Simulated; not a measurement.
# AsLa6, HSE06: a self-consistent calculation at fixed positions

Program: an electronic-structure code (development build), plane waves with its own PAW datasets. The system is an isolated atom, molecule or cluster in a periodic box.

## Input

Lengths are in Å, energies in eV and positions fractional. Keys for the starting density, mixing and convergence are left out.

```yaml
crystal:
  lattice:
    - [14.005316, 0.0, 0.0]
    - [0.0, 14.005316, 0.0]
    - [0.0, 0.0, 14.005316]
  atoms:
    - { symbol: As, position: [0.5, 0.5, 0.5] }
    - { symbol: La, position: [0.5, 0.280451851, 0.5] }
    - { symbol: La, position: [0.5, 0.719548149, 0.5] }
    - { symbol: La, position: [0.719548149, 0.5, 0.5] }
    - { symbol: La, position: [0.5, 0.5, 0.280451851] }
    - { symbol: La, position: [0.5, 0.5, 0.719548149] }
    - { symbol: La, position: [0.280451851, 0.5, 0.5] }
kpoints:
  mp_grid: { grid: [1, 1, 1], shift: [0, 0, 0] }
magnetization:
  spin_polarized: false
scf:
  occupations: { method: gaussian, width: 0.076 }
hamiltonian:
  pseudopotentials: { kind: paw }
  xc: hse06
basis:
  ecutwfc: 420
```

## Result

- Free energy: -42372.6784 eV per cell, -6053.2398 eV per atom (its zero depends on the PAW datasets)
- Valence electrons: 81
- Spin: not polarised

Electrons near each atom are the smooth valence density's integral over a sphere (radii in Å: As 1.40, La 1.40). The spheres may overlap, only waves up to 11 Å⁻¹ are summed, and the values aren't ionic charges.

| Atom | Electrons |
|---|---|
| As 1 | 14.08 |
| La 2 | 8.05 |
| La 3 | 8.05 |
| La 4 | 8.05 |
| La 5 | 8.05 |
| La 6 | 8.05 |
| La 7 | 8.05 |

Long-wave Fourier components of the smooth valence density, as its integral over the cell times exp(-iG·r), in electrons:

| h k l | d, Å | Re | Im |
|---|---|---|---|
| 0 0 1 | 14.005 | -60.1 | 0.00 |
| 0 1 0 | 14.005 | -60.1 | 0.00 |
| 1 0 0 | 14.005 | -60.1 | 0.00 |
| 0 1 1 | 9.903 | 41.9 | 0.00 |
| 0 1 -1 | 9.903 | 41.9 | 0.00 |
| 1 0 1 | 9.903 | 41.9 | 0.00 |
| 1 0 -1 | 9.903 | 41.9 | 0.00 |
| 1 1 0 | 9.903 | 41.9 | 0.00 |
| 1 -1 0 | 9.903 | 41.9 | 0.00 |
| 1 1 1 | 8.086 | -25.7 | 0.00 |
| 1 1 -1 | 8.086 | -25.7 | 0.00 |
| 1 -1 1 | 8.086 | -25.7 | 0.00 |
| 1 -1 -1 | 8.086 | -25.7 | 0.00 |
| 0 0 2 | 7.003 | 31.9 | 0.00 |

This state isn't known to be the ground state.
